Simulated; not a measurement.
# Ba2CoO6W, PBE +U: a self-consistent calculation at fixed positions

Program: an electronic-structure code (development build), plane waves with its own PAW datasets. The cell matches entry 1534374 of the Crystallography Open Database, at 0.978 times its volume per atom.

## Input

Lengths are in Å, energies in eV and positions fractional. Keys for the starting density, mixing and convergence are left out.

```yaml
crystal:
  lattice:
    - [0.0, 4.02087196, 4.02087196]
    - [4.02087196, 0.0, 4.02087196]
    - [4.02087196, 4.02087196, 0.0]
  atoms:
    - { symbol: Ba, position: [0.25, 0.25, 0.25] }
    - { symbol: Ba, position: [0.75, 0.75, 0.75] }
    - { symbol: Co, position: [0.0, 0.0, 0.0] }
    - { symbol: O, position: [0.738, 0.262, 0.262] }
    - { symbol: O, position: [0.262, 0.738, 0.262] }
    - { symbol: O, position: [0.262, 0.738, 0.738] }
    - { symbol: O, position: [0.738, 0.262, 0.738] }
    - { symbol: O, position: [0.262, 0.262, 0.738] }
    - { symbol: O, position: [0.738, 0.738, 0.262] }
    - { symbol: W, position: [0.5, 0.5, 0.5] }
kpoints:
  mp_grid: { grid: [4, 4, 4], shift: [0.0, 0.0, 0.0] }
magnetization:
  spin_polarized: true
scf:
  occupations: { method: cold, width: 0.0167 }
hamiltonian:
  pseudopotentials: { kind: paw }
  xc: pbe
  hubbard:
    projectors: all-electron-ortho-atomic
    sites:
      - { species: Co, l: d, u_eff: 1.43 }
      - { species: W, l: d, u_eff: 2.24 }
basis:
  ecutwfc: 420
```

## Result

- Free energy: -30819.6876 eV per cell, -3081.9688 eV per atom (its zero depends on the PAW datasets)
- Energy extrapolated to zero smearing: -30819.6876 eV per cell
- Valence electrons: 87
- k-points at the start of the run: 36 (the crystal's symmetry wasn't imposed)
- Spin: collinear
- Total spin moment of the cell: about 3.0 μB

Electrons near each atom are the smooth valence density's integral over a sphere (radii in Å: Ba 1.40, Co 1.39, O 0.95, W 1.40). The spheres may overlap, only waves up to 11 Å⁻¹ are summed, and the values aren't ionic charges. The spin moments are the program's own, from other spheres that don't overlap.

| Atom | Electrons | Spin moment, μB |
|---|---|---|
| Ba 1 | 7.41 | 0.00 |
| Ba 2 | 7.41 | 0.00 |
| Co 3 | 16.43 | 2.55 |
| O 4 | 5.77 | 0.05 |
| O 5 | 5.77 | 0.05 |
| O 6 | 5.77 | 0.05 |
| O 7 | 5.77 | 0.05 |
| O 8 | 5.77 | 0.05 |
| O 9 | 5.77 | 0.05 |
| W 10 | 13.60 | 0.01 |

Long-wave Fourier components of the smooth valence density, as its integral over the cell times exp(-iG·r), in electrons:

| h k l | d, Å | Re | Im |
|---|---|---|---|
| 0 0 1 | 4.643 | 2.03 | 0.00 |
| 0 1 0 | 4.643 | 2.05 | 0.00 |
| 1 0 0 | 4.643 | 2.03 | 0.00 |
| 1 1 1 | 4.643 | 2.03 | 0.00 |
| 0 1 1 | 4.021 | 23.1 | 0.00 |
| 1 0 1 | 4.021 | 23.1 | 0.00 |
| 1 1 0 | 4.021 | 23.1 | 0.00 |
| 0 1 -1 | 2.843 | 16.5 | 0.00 |
| 1 0 -1 | 2.843 | 16.4 | 0.00 |
| 1 1 2 | 2.843 | 16.4 | 0.00 |
| 1 2 1 | 2.843 | 16.5 | 0.00 |
| 1 -1 0 | 2.843 | 16.5 | 0.00 |
| 2 1 1 | 2.843 | 16.4 | 0.00 |
| 0 1 2 | 2.425 | 6.16 | 0.00 |

This state isn't known to be the ground state.
